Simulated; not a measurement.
# F2Mo, PBE: a self-consistent calculation at fixed positions

Program: an electronic-structure code (development build), plane waves with its own PAW datasets. The cell is a crystal's, with a point defect. It was generated, and needn't be a real material.

## Input

Lengths are in Å, energies in eV and positions fractional. Keys for the starting density, mixing and convergence are left out.

```yaml
crystal:
  lattice:
    - [3.878139, 0.001496, -0.119957]
    - [0.001496, 3.874832, -0.029765]
    - [-0.119957, -0.029765, 3.972207]
  atoms:
    - { symbol: F, position: [0.986084, 0.504181, 0.981702] }
    - { symbol: F, position: [0.993051, 0.006608, 0.491864] }
    - { symbol: Mo, position: [0.00585, 0.018758, 0.025492] }
kpoints:
  mp_grid: { grid: [5, 5, 5], shift: [0.5, 0.0, 0.0] }
magnetization:
  spin_polarized: false
scf:
  occupations: { method: fermi_dirac }
  lower_state_search: "off"
hamiltonian:
  pseudopotentials: { kind: paw }
  xc: pbe
basis:
  ecutwfc: 420
```

## Result

- Free energy: -6570.2400 eV per cell, -2190.0800 eV per atom (its zero depends on the PAW datasets)
- Energy extrapolated to zero smearing: -6570.1682 eV per cell
- Valence electrons: 28
- k-points at the start of the run: 63
- Spin: not polarised

Electrons near each atom are the smooth valence density's integral over a sphere (radii in Å: F 0.96, Mo 1.40). The spheres may overlap, only waves up to 11 Å⁻¹ are summed, and the values aren't ionic charges.

| Atom | Electrons |
|---|---|
| F 1 | 6.79 |
| F 2 | 6.78 |
| Mo 3 | 13.00 |

Long-wave Fourier components of the smooth valence density, as its integral over the cell times exp(-iG·r), in electrons:

| h k l | d, Å | Re | Im |
|---|---|---|---|
| 0 0 1 | 3.966 | 9.55 | -1.15 |
| 0 1 0 | 3.874 | 9.50 | -1.21 |
| 1 0 0 | 3.873 | 21.2 | 0.45 |
| 1 0 -1 | 2.860 | 7.15 | 0.80 |
| 0 1 -1 | 2.793 | -3.08 | 1.54 |
| 0 1 1 | 2.751 | -3.45 | -2.49 |
| 1 1 0 | 2.739 | 6.79 | -1.37 |
| 1 -1 0 | 2.739 | 6.86 | 0.42 |
| 1 0 1 | 2.690 | 6.51 | -0.80 |
| 1 1 -1 | 2.313 | -3.48 | 0.52 |
| 1 -1 -1 | 2.289 | -3.66 | 1.21 |
| 1 -1 1 | 2.220 | -3.39 | -2.02 |
| 1 1 1 | 2.199 | -3.72 | -2.63 |
| 0 0 2 | 1.983 | 12.1 | -0.11 |

This state isn't known to be the ground state.
